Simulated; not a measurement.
# BiKS2, a composed functional: a self-consistent calculation at fixed positions

Program: an electronic-structure code (development build), plane waves with its own PAW datasets. The cell is a known structure type with other elements put in, at an estimated volume. It was generated, and needn't be a real material.

## Input

Lengths are in Å, energies in eV and positions fractional. Keys for the starting density, mixing and convergence are left out.

```yaml
crystal:
  lattice:
    - [4.151391, 0.0, 0.0]
    - [-2.075695, 3.595214, 0.0]
    - [-2.075695, 1.198401, 7.472877]
  atoms:
    - { symbol: Bi, position: [0.5, 0.5, 0.5] }
    - { symbol: K, position: [0.0, 0.0, 0.0] }
    - { symbol: S, position: [0.23852, 0.76148, 0.71556] }
    - { symbol: S, position: [0.76148, 0.23852, 0.28444] }
kpoints:
  mp_grid: { grid: [5, 5, 3], shift: [0.0, 0.0, 0.0] }
magnetization:
  spin_polarized: false
scf:
  occupations: { method: tetrahedron }
  lower_state_search: "off"
hamiltonian:
  pseudopotentials: { kind: paw }
  xc: { exchange: { slater: 0.38, rpbe: 0.62 }, correlation: lyp }
basis:
  ecutwfc: 420
```

## Result

- Free energy: -15529.5558 eV per cell, -3882.3890 eV per atom (its zero depends on the PAW datasets)
- Valence electrons: 36
- k-points at the start of the run: 24
- Spin: not polarised

Electrons near each atom are the smooth valence density's integral over a sphere (radii in Å: Bi 1.40, K 1.40, S 1.32). The spheres may overlap, only waves up to 11 Å⁻¹ are summed, and the values aren't ionic charges.

| Atom | Electrons |
|---|---|
| Bi 1 | 12.58 |
| K 2 | 7.85 |
| S 3 | 5.24 |
| S 4 | 5.24 |

Long-wave Fourier components of the smooth valence density, as the integral over the cell of the density times exp(-iG·r), in electrons:

| h k l | d, Å | Re | Im |
|---|---|---|---|
| 0 0 1 | 7.473 | -7.53 | 0.00 |
| 0 0 2 | 3.736 | 8.86 | 0.00 |
| 1 -1 -1 | 3.550 | -2.87 | 0.00 |
| 0 1 0 | 3.550 | -2.87 | 0.00 |
| 1 0 0 | 3.550 | -2.87 | 0.00 |
| 0 1 1 | 3.423 | 8.05 | 0.00 |
| 1 0 -1 | 3.423 | 8.05 | 0.00 |
| 1 -1 0 | 3.423 | 8.05 | 0.00 |
| 1 0 1 | 3.026 | 18.2 | 0.00 |
| 0 1 -1 | 3.026 | 18.2 | 0.00 |
| 1 -1 -2 | 3.026 | 18.2 | 0.00 |
| 1 0 -2 | 2.805 | -0.92 | 0.00 |
| 1 -1 1 | 2.805 | -0.92 | 0.00 |
| 0 1 2 | 2.805 | -0.92 | 0.00 |

This state isn't known to be the ground state.
